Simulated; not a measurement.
# PLiS4Zn, PBE: a self-consistent calculation at fixed positions

Program: an electronic-structure code (development build), plane waves with its own PAW datasets. The cell is strained, with displaced atoms. It was generated, and needn't be a real material.

## Input

Lengths are in Å, energies in eV and positions fractional. Keys for the starting density, mixing and convergence are left out.

```yaml
crystal:
  lattice:
    - [0.021465, 5.778091, -0.069169]
    - [5.870878, 0.021465, 0.025228]
    - [2.926576, 2.953505, -4.478039]
  atoms:
    - { symbol: P, position: [0.765436, 0.257325, 0.465444] }
    - { symbol: Li, position: [0.498644, 0.483697, 0.020901] }
    - { symbol: S, position: [0.417278, 0.899049, 0.732773] }
    - { symbol: S, position: [0.077478, 0.117184, 0.266292] }
    - { symbol: S, position: [0.869698, 0.356201, 0.72688] }
    - { symbol: S, position: [0.662017, 0.599416, 0.255024] }
    - { symbol: Zn, position: [0.995925, 0.996711, 0.022951] }
kpoints:
  mp_grid: { grid: [4, 4, 4], shift: [0.5, 0.0, 0.5] }
magnetization:
  spin_polarized: false
scf:
  occupations: { method: fermi_dirac }
  lower_state_search: "off"
hamiltonian:
  pseudopotentials: { kind: paw }
  xc: pbe
basis:
  ecutwfc: 420
```

## Result

- Free energy: -7891.7283 eV per cell, -1127.3898 eV per atom (its zero depends on the PAW datasets)
- Energy extrapolated to zero smearing: -7891.7283 eV per cell
- Valence electrons: 44
- k-points at the start of the run: 32
- Spin: not polarised

Electrons near each atom are the smooth valence density's integral over a sphere (radii in Å: P 1.39, Li 1.40, S 1.32, Zn 1.40). The spheres may overlap, only waves up to 11 Å⁻¹ are summed, and the values aren't ionic charges.

| Atom | Electrons |
|---|---|
| P 1 | 5.13 |
| Li 2 | 2.85 |
| S 3 | 5.35 |
| S 4 | 5.56 |
| S 5 | 5.29 |
| S 6 | 5.44 |
| Zn 7 | 11.49 |

Long-wave Fourier components of the smooth valence density, as the integral over the cell of the density times exp(-iG·r), in electrons:

| h k l | d, Å | Re | Im |
|---|---|---|---|
| 0 1 0 | 4.922 | 8.25 | -4.45 |
| 1 0 1 | 4.901 | 8.51 | -6.59 |
| 0 1 1 | 4.882 | 7.50 | 3.52 |
| 1 0 0 | 4.795 | 8.86 | 6.05 |
| 0 0 1 | 4.455 | 7.47 | -2.28 |
| 1 1 1 | 4.133 | 8.90 | -1.79 |
| 1 -1 0 | 4.102 | 8.74 | 0.21 |
| 1 -1 1 | 3.053 | 11.3 | -11.8 |
| 1 1 2 | 3.047 | 11.0 | 8.55 |
| 1 1 0 | 3.014 | 11.9 | -9.76 |
| 1 -1 -1 | 2.983 | 12.8 | 10.7 |
| 0 2 1 | 2.935 | 1.77 | -1.69 |
| 2 0 1 | 2.888 | 2.62 | -0.47 |
| 1 0 2 | 2.668 | 5.39 | -1.63 |

This state isn't known to be the ground state.
